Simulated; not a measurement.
# Ru2O4, BLYP +U with spin-orbit coupling: a self-consistent calculation at fixed positions

Program: an electronic-structure code (development build), plane waves with its own PAW datasets. The cell is a known structure type with other elements put in, at an estimated volume. It was generated, and needn't be a real material.

## Input

Lengths are in Å, energies in eV and positions fractional. Keys for the starting density, mixing and convergence are left out.

```yaml
crystal:
  lattice:
    - [0.0, 2.477376, 2.477376]
    - [2.477376, 0.0, 2.477376]
    - [4.954752, 4.954752, 0.0]
  atoms:
    - { symbol: Ru, position: [0.0, 0.0, 0.0], spin: 2, spin_axis: [0.70711, 0.70711, 0.0] }
    - { symbol: Ru, position: [0.0, 0.0, 0.5], spin: 2, spin_axis: [0.70711, 0.70711, 0.0] }
    - { symbol: O, position: [0.25, 0.25, 0.125] }
    - { symbol: O, position: [0.25, 0.25, 0.625] }
    - { symbol: O, position: [0.75, 0.75, 0.375] }
    - { symbol: O, position: [0.75, 0.75, 0.875] }
kpoints:
  mp_grid: { grid: [6, 6, 3], shift: [0.0, 0.0, 0.5] }
magnetization:
  noncollinear: true
  spin_orbit: true
scf:
  occupations: { method: fermi_dirac, width: 0.0946 }
hamiltonian:
  pseudopotentials: { kind: paw_fr }
  xc: blyp
  hubbard:
    projectors: all-electron-ortho-atomic
    sites: [{ species: Ru, l: d, u_eff: 2.0 }]
basis:
  ecutwfc: 420
```

## Result

- Free energy: -14057.9260 eV per cell, -2342.9877 eV per atom (its zero depends on the PAW datasets)
- Energy extrapolated to zero smearing: -14057.9257 eV per cell
- Valence electrons: 56
- k-points at the start of the run: 34
- Spin: spinor wavefunctions, with every site's spin moment under 0.01 μB

Electrons near each atom are the smooth valence density's integral over a sphere (radii in Å: Ru 1.40, O 0.95). The spheres may overlap, only waves up to 11 Å⁻¹ are summed, and the values aren't ionic charges.

| Atom | Electrons |
|---|---|
| Ru 1 | 15.10 |
| Ru 2 | 15.10 |
| O 3 | 5.64 |
| O 4 | 5.64 |
| O 5 | 5.64 |
| O 6 | 5.64 |

Eigenvalues of the Hubbard occupation matrices (spin and orbital together):

- Ru 1 4d: 0.39 0.39 0.41 0.41 0.41 0.41 0.98 0.98 0.98 0.98
- Ru 2 4d: 0.39 0.39 0.41 0.41 0.41 0.41 0.98 0.98 0.98 0.98

Long-wave Fourier components of the smooth valence density, as the integral over the cell of the density times exp(-iG·r), in electrons:

| h k l | d, Å | Re | Im |
|---|---|---|---|
| 0 0 2 | 2.861 | 18.2 | 0.00 |
| 0 1 0 | 2.861 | 18.2 | 0.00 |
| 1 0 0 | 2.861 | 18.2 | 0.00 |
| 1 1 2 | 2.861 | 18.2 | 0.00 |
| 0 1 2 | 2.477 | 0.39 | 0.00 |
| 1 0 2 | 2.477 | 0.39 | 0.00 |
| 1 1 0 | 2.477 | 0.39 | 0.00 |
| 0 1 -2 | 1.752 | 18.8 | 0.00 |
| 1 0 -2 | 1.752 | 18.8 | 0.00 |
| 1 1 4 | 1.752 | 18.8 | 0.00 |
| 1 2 2 | 1.752 | 18.8 | 0.00 |
| 1 -1 0 | 1.752 | 18.8 | 0.00 |
| 2 1 2 | 1.752 | 18.8 | 0.00 |
| 0 1 4 | 1.494 | 6.20 | 0.00 |

This state isn't known to be the ground state.
